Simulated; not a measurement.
# SbC4Al, a composed functional: a self-consistent calculation at fixed positions

Program: an electronic-structure code (development build), plane waves with its own PAW datasets. The system is an isolated atom, molecule or cluster in a periodic box.

## Input

Lengths are in Å, energies in eV and positions fractional. Keys for the starting density, mixing and convergence are left out.

```yaml
crystal:
  lattice:
    - [16.265046, 0.0, 0.0]
    - [0.0, 16.265046, 0.0]
    - [0.0, 0.0, 16.265046]
  atoms:
    - { symbol: Sb, position: [0.5, 0.5, 0.5] }
    - { symbol: C, position: [0.572705486, 0.460058967, 0.547296818] }
    - { symbol: C, position: [0.418378913, 0.457189639, 0.52516018] }
    - { symbol: C, position: [0.493854664, 0.592908812, 0.521758696] }
    - { symbol: C, position: [0.511947659, 0.491133779, 0.405514347] }
    - { symbol: Al, position: [0.333958541, 0.404078394, 0.56770572] }
kpoints:
  mp_grid: { grid: [1, 1, 1], shift: [0.0, 0.0, 0.0] }
magnetization:
  spin_polarized: false
scf:
  occupations: { method: fermi_dirac }
  lower_state_search: "off"
hamiltonian:
  pseudopotentials: { kind: paw }
  xc: { exchange: rpbe, correlation: lyp }
basis:
  ecutwfc: 420
```

## Result

- Free energy: -7994.5470 eV per cell, -1332.4245 eV per atom (its zero depends on the PAW datasets)
- Energy extrapolated to zero smearing: -7994.3506 eV per cell
- Valence electrons: 34
- k-points at the start of the run: 1
- Spin: not polarised

Electrons near each atom are the smooth valence density's integral over a sphere (radii in Å: Sb 1.40, C 1.06, Al 1.40). The spheres may overlap, only waves up to 11 Å⁻¹ are summed, and the values aren't ionic charges.

| Atom | Electrons |
|---|---|
| Sb 1 | 16.88 |
| C 2 | 4.06 |
| C 3 | 4.50 |
| C 4 | 4.04 |
| C 5 | 4.04 |
| Al 6 | 2.15 |

Long-wave Fourier components of the smooth valence density, as its integral over the cell times exp(-iG·r), in electrons:

| h k l | d, Å | Re | Im |
|---|---|---|---|
| 0 0 1 | 16.265 | -32.0 | 1.19 |
| 0 1 0 | 16.265 | -31.7 | -1.56 |
| 1 0 0 | 16.265 | -30.9 | -2.31 |
| 0 1 1 | 11.501 | 30.5 | 0.48 |
| 0 1 -1 | 11.501 | 29.2 | 2.08 |
| 1 0 1 | 11.501 | 30.0 | 1.70 |
| 1 0 -1 | 11.501 | 28.3 | 2.53 |
| 1 1 0 | 11.501 | 27.9 | 2.31 |
| 1 -1 0 | 11.501 | 30.3 | 1.24 |
| 1 1 1 | 9.391 | -27.3 | -2.27 |
| 1 1 -1 | 9.391 | -25.5 | -1.76 |
| 1 -1 1 | 9.391 | -28.9 | -0.68 |
| 1 -1 -1 | 9.391 | -28.1 | -1.86 |
| 0 0 2 | 8.133 | 26.7 | -2.53 |

This state isn't known to be the ground state.
